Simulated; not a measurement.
# Y4K4S8, r2SCAN: a self-consistent calculation at fixed positions

Program: an electronic-structure code (development build), plane waves with its own PAW datasets. The cell is a slab in vacuum. It was generated, and needn't be a real material.

## Input

Lengths are in Å, energies in eV and positions fractional. Keys for the starting density, mixing and convergence are left out.

```yaml
crystal:
  lattice:
    - [4.034472, 0.0, 0.0]
    - [-2.044363, -3.423497, 0.0]
    - [0.0, 0.0, 44.70470312]
  atoms:
    - { symbol: "Y", position: [0.732165, 0.349708, 0.2746413] }
    - { symbol: "Y", position: [0.97041, 0.009829, 0.44282642] }
    - { symbol: "Y", position: [0.222754, 0.792801, 0.60715176] }
    - { symbol: "Y", position: [0.520361, 0.431525, 0.77246943] }
    - { symbol: K, position: [0.995146, 0.972999, 0.1901366] }
    - { symbol: K, position: [0.320739, 0.613597, 0.35640311] }
    - { symbol: K, position: [0.65174, 0.432179, 0.526924] }
    - { symbol: K, position: [0.904914, 0.119435, 0.69456823] }
    - { symbol: S, position: [0.959858, 0.965599, 0.31540182] }
    - { symbol: S, position: [0.291087, 0.752404, 0.47733372] }
    - { symbol: S, position: [0.60537, 0.397461, 0.6447004] }
    - { symbol: S, position: [0.827485, 0.122468, 0.80986341] }
    - { symbol: S, position: [0.412196, 0.582746, 0.24350724] }
    - { symbol: S, position: [0.667792, 0.295288, 0.40080773] }
    - { symbol: S, position: [0.94471, 0.101064, 0.57811437] }
    - { symbol: S, position: [0.230548, 0.789205, 0.73708601] }
kpoints:
  mp_grid: { grid: [5, 5, 1], shift: [0.0, 0.5, 0.0] }
magnetization:
  spin_polarized: false
scf:
  occupations: { method: fermi_dirac }
  lower_state_search: "off"
hamiltonian:
  pseudopotentials: { kind: paw }
  xc: r2scan
efield:
  axis: 3
  dipole_correction: true
basis:
  ecutwfc: 500
```

## Result

- Free energy: -28884.9734 eV per cell, -1805.3108 eV per atom (its zero depends on the PAW datasets)
- Energy extrapolated to zero smearing: -28884.9115 eV per cell
- Valence electrons: 128
- k-points at the start of the run: 13
- Spin: not polarised

Electrons near each atom are the smooth valence density's integral over a sphere (radii in Å: Y 1.40, K 1.40, S 1.32). The spheres may overlap, only waves up to 11 Å⁻¹ are summed, and the values aren't ionic charges.

| Atom | Electrons |
|---|---|
| Y 1 | 8.85 |
| Y 2 | 8.72 |
| Y 3 | 8.91 |
| Y 4 | 8.74 |
| K 5 | 7.83 |
| K 6 | 7.92 |
| K 7 | 7.85 |
| K 8 | 7.89 |
| S 9 | 5.35 |
| S 10 | 5.43 |
| S 11 | 5.37 |
| S 12 | 5.18 |
| S 13 | 5.50 |
| S 14 | 5.31 |
| S 15 | 5.52 |
| S 16 | 5.42 |

Long-wave Fourier components of the smooth valence density, as its integral over the cell times exp(-iG·r), in electrons:

| h k l | d, Å | Re | Im |
|---|---|---|---|
| 0 0 1 | 44.705 | -53.3 | 0.83 |
| 0 0 2 | 22.352 | -27.8 | 0.45 |
| 0 0 3 | 14.902 | 2.19 | -0.32 |
| 0 0 4 | 11.176 | 14.0 | -2.75 |
| 0 0 5 | 8.941 | 13.0 | -1.26 |
| 0 0 6 | 7.451 | -9.53 | 11.5 |
| 0 0 7 | 6.386 | -2.69 | -9.24 |
| 0 0 8 | 5.588 | -3.00 | -0.75 |
| 0 0 9 | 4.967 | -2.42 | -2.97 |
| 0 0 10 | 4.471 | 4.13 | 6.28 |
| 0 0 11 | 4.064 | 8.21 | 11.5 |
| 0 0 12 | 3.725 | -5.23 | -22.8 |
| 1 -1 0 | 3.488 | 5.51 | -0.71 |
| 1 -1 1 | 3.477 | 5.26 | -1.26 |

This state isn't known to be the ground state.
